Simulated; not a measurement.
# C2B4Li4, PBE: a self-consistent calculation at fixed positions

Program: an electronic-structure code (development build), plane waves with its own PAW datasets. The cell is strained, with displaced atoms. It was generated, and needn't be a real material.

## Input

Lengths are in Å, energies in eV and positions fractional. Keys for the starting density, mixing and convergence are left out.

```yaml
crystal:
  lattice:
    - [4.222377, -0.00071, -0.006823]
    - [-0.00071, 4.222967, -0.002647]
    - [-0.011713, -0.004545, 7.238117]
  atoms:
    - { symbol: C, position: [0.993705, 0.510592, 0.21434] }
    - { symbol: C, position: [0.490246, 0.995933, 0.782272] }
    - { symbol: B, position: [0.235121, 0.497995, 0.047764] }
    - { symbol: B, position: [0.495045, 0.762196, 0.950813] }
    - { symbol: B, position: [0.752879, 0.469591, 0.044552] }
    - { symbol: B, position: [0.496367, 0.232382, 0.943146] }
    - { symbol: Li, position: [0.990464, 0.990073, 0.500936] }
    - { symbol: Li, position: [0.489936, 0.490829, 0.509607] }
    - { symbol: Li, position: [0.49517, 0.985449, 0.218063] }
    - { symbol: Li, position: [0.996663, 0.503133, 0.783721] }
kpoints:
  mp_grid: { grid: [4, 4, 3], shift: [0.0, 0.5, 0.0] }
magnetization:
  spin_polarized: false
scf:
  occupations: { method: fermi_dirac }
  lower_state_search: "off"
hamiltonian:
  pseudopotentials: { kind: paw }
  xc: pbe
basis:
  ecutwfc: 420
```

## Result

- Free energy: -1939.6130 eV per cell, -193.9613 eV per atom (its zero depends on the PAW datasets)
- Energy extrapolated to zero smearing: -1939.5844 eV per cell
- Valence electrons: 32
- k-points at the start of the run: 24
- Spin: not polarised

Electrons near each atom are the smooth valence density's integral over a sphere (radii in Å: C 1.06, B 1.15, Li 1.40). The spheres may overlap, only waves up to 11 Å⁻¹ are summed, and the values aren't ionic charges.

| Atom | Electrons |
|---|---|
| C 1 | 3.74 |
| C 2 | 3.83 |
| B 3 | 3.34 |
| B 4 | 3.33 |
| B 5 | 3.36 |
| B 6 | 3.50 |
| Li 7 | 2.43 |
| Li 8 | 2.37 |
| Li 9 | 2.74 |
| Li 10 | 2.81 |

Long-wave Fourier components of the smooth valence density, as its integral over the cell times exp(-iG·r), in electrons:

| h k l | d, Å | Re | Im |
|---|---|---|---|
| 0 0 1 | 7.238 | 7.52 | 0.40 |
| 0 1 0 | 4.223 | -3.61 | 0.14 |
| 1 0 0 | 4.222 | -3.74 | -0.19 |
| 1 0 -1 | 3.652 | -3.32 | 2.86 |
| 0 1 -1 | 3.650 | -3.43 | -2.87 |
| 0 1 1 | 3.646 | -2.92 | 2.39 |
| 1 0 1 | 3.642 | -2.94 | -3.01 |
| 0 0 2 | 3.619 | 0.87 | -0.08 |
| 1 -1 0 | 2.986 | -5.40 | -0.29 |
| 1 1 0 | 2.985 | -4.86 | 0.09 |
| 1 1 -1 | 2.763 | -5.06 | -0.48 |
| 1 -1 -1 | 2.762 | -5.69 | -0.13 |
| 1 -1 1 | 2.759 | -5.46 | 0.05 |
| 1 1 1 | 2.757 | -5.06 | -0.51 |

This state isn't known to be the ground state.
